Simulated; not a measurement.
# Mo8N8, PBE: a self-consistent calculation at fixed positions

Program: an electronic-structure code (development build), plane waves with its own PAW datasets. The cell is strained, with displaced atoms. It was generated, and needn't be a real material.

## Input

Lengths are in Å, energies in eV and positions fractional. Keys for the starting density, mixing and convergence are left out.

```yaml
crystal:
  lattice:
    - [5.689539, 0.002833, 0.068935]
    - [-2.842316, 5.02989, -0.163801]
    - [0.067459, -0.146144, 5.534494]
  atoms:
    - { symbol: Mo, position: [0.986417, 0.001067, 0.25761] }
    - { symbol: Mo, position: [0.005136, 0.010427, 0.742421] }
    - { symbol: Mo, position: [0.494949, 0.499226, 0.256661] }
    - { symbol: Mo, position: [0.974819, 0.497446, 0.752707] }
    - { symbol: Mo, position: [0.482588, 0.965375, 0.255676] }
    - { symbol: Mo, position: [0.501837, 0.491048, 0.747225] }
    - { symbol: Mo, position: [0.026306, 0.520595, 0.251737] }
    - { symbol: Mo, position: [0.494734, 0.01112, 0.745891] }
    - { symbol: "N", position: [0.3332, 0.666383, 0.494514] }
    - { symbol: "N", position: [0.656413, 0.330264, 0.004649] }
    - { symbol: "N", position: [0.176831, 0.82682, 0.004048] }
    - { symbol: "N", position: [0.328588, 0.169127, 0.506613] }
    - { symbol: "N", position: [0.184294, 0.359679, 0.997586] }
    - { symbol: "N", position: [0.832191, 0.166048, 0.498391] }
    - { symbol: "N", position: [0.651901, 0.830604, 0.010494] }
    - { symbol: "N", position: [0.852806, 0.677175, 0.510714] }
kpoints:
  mp_grid: { grid: [4, 4, 3], shift: [0.0, 0.5, 0.0] }
magnetization:
  spin_polarized: false
scf:
  occupations: { method: fermi_dirac }
  lower_state_search: "off"
hamiltonian:
  pseudopotentials: { kind: paw }
  xc: pbe
basis:
  ecutwfc: 420
```

## Result

- Free energy: -42724.9481 eV per cell, -2670.3093 eV per atom (its zero depends on the PAW datasets)
- Energy extrapolated to zero smearing: -42724.8201 eV per cell
- Valence electrons: 152
- k-points at the start of the run: 24
- Spin: not polarised

Electrons near each atom are the smooth valence density's integral over a sphere (radii in Å: Mo 1.40, N 1.02). The spheres may overlap, only waves up to 11 Å⁻¹ are summed, and the values aren't ionic charges.

| Atom | Electrons |
|---|---|
| Mo 1 | 13.22 |
| Mo 2 | 13.23 |
| Mo 3 | 13.32 |
| Mo 4 | 13.29 |
| Mo 5 | 13.48 |
| Mo 6 | 13.31 |
| Mo 7 | 13.39 |
| Mo 8 | 13.26 |
| N 9 | 5.17 |
| N 10 | 5.06 |
| N 11 | 5.09 |
| N 12 | 5.14 |
| N 13 | 5.07 |
| N 14 | 5.10 |
| N 15 | 5.07 |
| N 16 | 5.12 |

Long-wave Fourier components of the smooth valence density, as the integral over the cell of the density times exp(-iG·r), in electrons:

| h k l | d, Å | Re | Im |
|---|---|---|---|
| 0 0 1 | 5.528 | -2.40 | -0.17 |
| 0 1 0 | 5.026 | -0.73 | 2.00 |
| 1 0 0 | 4.955 | -0.97 | -2.34 |
| 1 -1 0 | 4.947 | -0.59 | 0.21 |
| 0 1 -1 | 3.819 | -7.36 | 0.33 |
| 1 -1 1 | 3.775 | 4.22 | 0.70 |
| 1 0 -1 | 3.698 | 1.66 | -0.55 |
| 1 0 1 | 3.681 | -4.25 | 0.03 |
| 0 1 1 | 3.626 | 3.52 | 0.29 |
| 1 -1 -1 | 3.603 | -7.04 | -0.14 |
| 1 1 0 | 2.889 | 0.97 | 0.56 |
| 1 -2 0 | 2.885 | 0.51 | 5.19 |
| 2 -1 0 | 2.844 | 0.37 | 1.08 |
| 0 0 2 | 2.764 | -31.3 | -0.21 |

This state isn't known to be the ground state.
